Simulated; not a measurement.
# VSe2Na, r2SCAN +U: a self-consistent calculation at fixed positions

Program: an electronic-structure code (development build), plane waves with its own PAW datasets. The cell is a known structure type with other elements put in, then strained and with its atoms displaced. It was generated, and needn't be a real material.

## Input

Lengths are in Å, energies in eV and positions fractional. Keys for the starting density, mixing and convergence are left out.

```yaml
crystal:
  lattice:
    - [1.744892, 3.01045, -0.00643]
    - [-1.743022, 3.00937, -0.001057]
    - [-0.011874, -2.015654, 7.277792]
  atoms:
    - { symbol: V, position: [0.978883, 0.015553, 0.009685] }
    - { symbol: Se, position: [0.644953, 0.656039, 0.839372] }
    - { symbol: Na, position: [0.795326, 0.868648, 0.467552] }
    - { symbol: Se, position: [0.434158, 0.37297, 0.214089] }
kpoints:
  mp_grid: { grid: [6, 6, 3], shift: [0.0, 0.5, 0.5] }
magnetization:
  spin_polarized: true
  magnetic_field: -31.77
scf:
  occupations: { method: fermi_dirac, width: 0.0567 }
hamiltonian:
  pseudopotentials: { kind: paw }
  xc: r2scan
  hubbard:
    projectors: all-electron-ortho-atomic
    sites: [{ species: V, l: d, u_eff: 2.62 }]
basis:
  ecutwfc: 500
```

## Result

- Free energy: -15363.1110 eV per cell, -3840.7777 eV per atom (its zero depends on the PAW datasets)
- Energy extrapolated to zero smearing: -15363.1106 eV per cell
- Valence electrons: 54
- k-points at the start of the run: 54
- Spin: collinear
- Total spin moment of the cell: about -2.0 μB

Electrons near each atom are the smooth valence density's integral over a sphere (radii in Å: V 1.40, Se 1.40, Na 1.40). The spheres may overlap, only waves up to 11 Å⁻¹ are summed, and the values aren't ionic charges. The spin moments are the program's own, from other spheres that don't overlap.

| Atom | Electrons | Spin moment, μB |
|---|---|---|
| V 1 | 12.62 | -1.65 |
| Se 2 | 15.47 | 0.05 |
| Na 3 | 8.34 | 0.00 |
| Se 4 | 15.36 | 0.05 |

Eigenvalues of the Hubbard occupation matrices (spin up; spin down):

- V 1 3d: 0.06 0.08 0.12 0.24 0.32; 0.20 0.34 0.45 0.97 0.98

Long-wave Fourier components of the smooth valence density, as the integral over the cell of the density times exp(-iG·r), in electrons:

| h k l | d, Å | Re | Im |
|---|---|---|---|
| 0 0 1 | 7.275 | 14.9 | -4.34 |
| 0 0 2 | 3.638 | -0.60 | 7.43 |
| 0 1 0 | 2.989 | -0.96 | 5.35 |
| 1 0 0 | 2.989 | -6.65 | 11.8 |
| 1 1 -1 | 2.983 | -9.31 | -2.03 |
| 1 0 -1 | 2.912 | 10.7 | -4.69 |
| 0 1 -1 | 2.907 | 13.0 | -3.35 |
| 1 1 0 | 2.900 | 5.20 | 5.81 |
| 0 1 1 | 2.642 | -14.3 | -1.69 |
| 1 1 -2 | 2.638 | -7.78 | 7.50 |
| 1 0 1 | 2.637 | -8.83 | 1.35 |
| 1 0 -2 | 2.487 | 29.7 | 8.22 |
| 0 1 -2 | 2.480 | 31.0 | 7.25 |
| 1 1 1 | 2.475 | 26.7 | -13.3 |

This state isn't known to be the ground state.
